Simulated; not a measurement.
# S2La2Cs2, r2SCAN: a self-consistent calculation at fixed positions

Program: an electronic-structure code (development build), plane waves with its own PAW datasets. The cell is a known structure type with other elements put in, then strained and with its atoms displaced. It was generated, and needn't be a real material.

## Input

Lengths are in Å, energies in eV and positions fractional. Keys for the starting density, mixing and convergence are left out.

```yaml
crystal:
  lattice:
    - [5.059724, 0.052852, 0.003783]
    - [0.052852, 5.010252, 0.037057]
    - [0.006165, 0.060385, 7.91253]
  atoms:
    - { symbol: S, position: [0.271669, 0.287679, 0.215795] }
    - { symbol: S, position: [0.779257, 0.74125, 0.78511] }
    - { symbol: La, position: [0.754953, 0.263217, 0.957785] }
    - { symbol: La, position: [0.245587, 0.773311, 0.010035] }
    - { symbol: Cs, position: [0.239461, 0.293689, 0.639474] }
    - { symbol: Cs, position: [0.70945, 0.769325, 0.36061] }
kpoints:
  mp_grid: { grid: [4, 4, 3], shift: [0.0, 0.5, 0.0] }
magnetization:
  spin_polarized: false
scf:
  occupations: { method: fermi_dirac }
  lower_state_search: "off"
hamiltonian:
  pseudopotentials: { kind: paw }
  xc: r2scan
basis:
  ecutwfc: 500
```

## Result

- Free energy: -25718.6714 eV per cell, -4286.4452 eV per atom (its zero depends on the PAW datasets)
- Energy extrapolated to zero smearing: -25718.5591 eV per cell
- Valence electrons: 52
- k-points at the start of the run: 24
- Spin: not polarised

Electrons near each atom are the smooth valence density's integral over a sphere (radii in Å: S 1.32, La 1.40, Cs 1.40). The spheres may overlap, only waves up to 11 Å⁻¹ are summed, and the values aren't ionic charges.

| Atom | Electrons |
|---|---|
| S 1 | 5.30 |
| S 2 | 5.38 |
| La 3 | 8.35 |
| La 4 | 8.32 |
| Cs 5 | 6.72 |
| Cs 6 | 6.71 |

Long-wave Fourier components of the smooth valence density, as its integral over the cell times exp(-iG·r), in electrons:

| h k l | d, Å | Re | Im |
|---|---|---|---|
| 0 0 1 | 7.912 | 11.1 | 1.85 |
| 1 0 0 | 5.059 | -0.43 | -0.20 |
| 0 1 0 | 5.009 | -1.79 | 0.21 |
| 1 0 1 | 4.265 | -1.59 | 2.48 |
| 0 1 1 | 4.261 | 2.14 | -0.88 |
| 1 0 -1 | 4.260 | 3.63 | -2.67 |
| 0 1 -1 | 4.204 | -0.85 | 1.04 |
| 0 0 2 | 3.956 | 2.37 | 2.36 |
| 1 1 0 | 3.597 | -4.43 | 0.83 |
| 1 -1 0 | 3.523 | 4.16 | 1.14 |
| 1 1 1 | 3.289 | 12.1 | -0.10 |
| 1 1 -1 | 3.260 | 12.1 | -1.66 |
| 1 -1 -1 | 3.230 | -12.7 | -1.66 |
| 1 -1 1 | 3.207 | -10.3 | -3.55 |

This state isn't known to be the ground state.
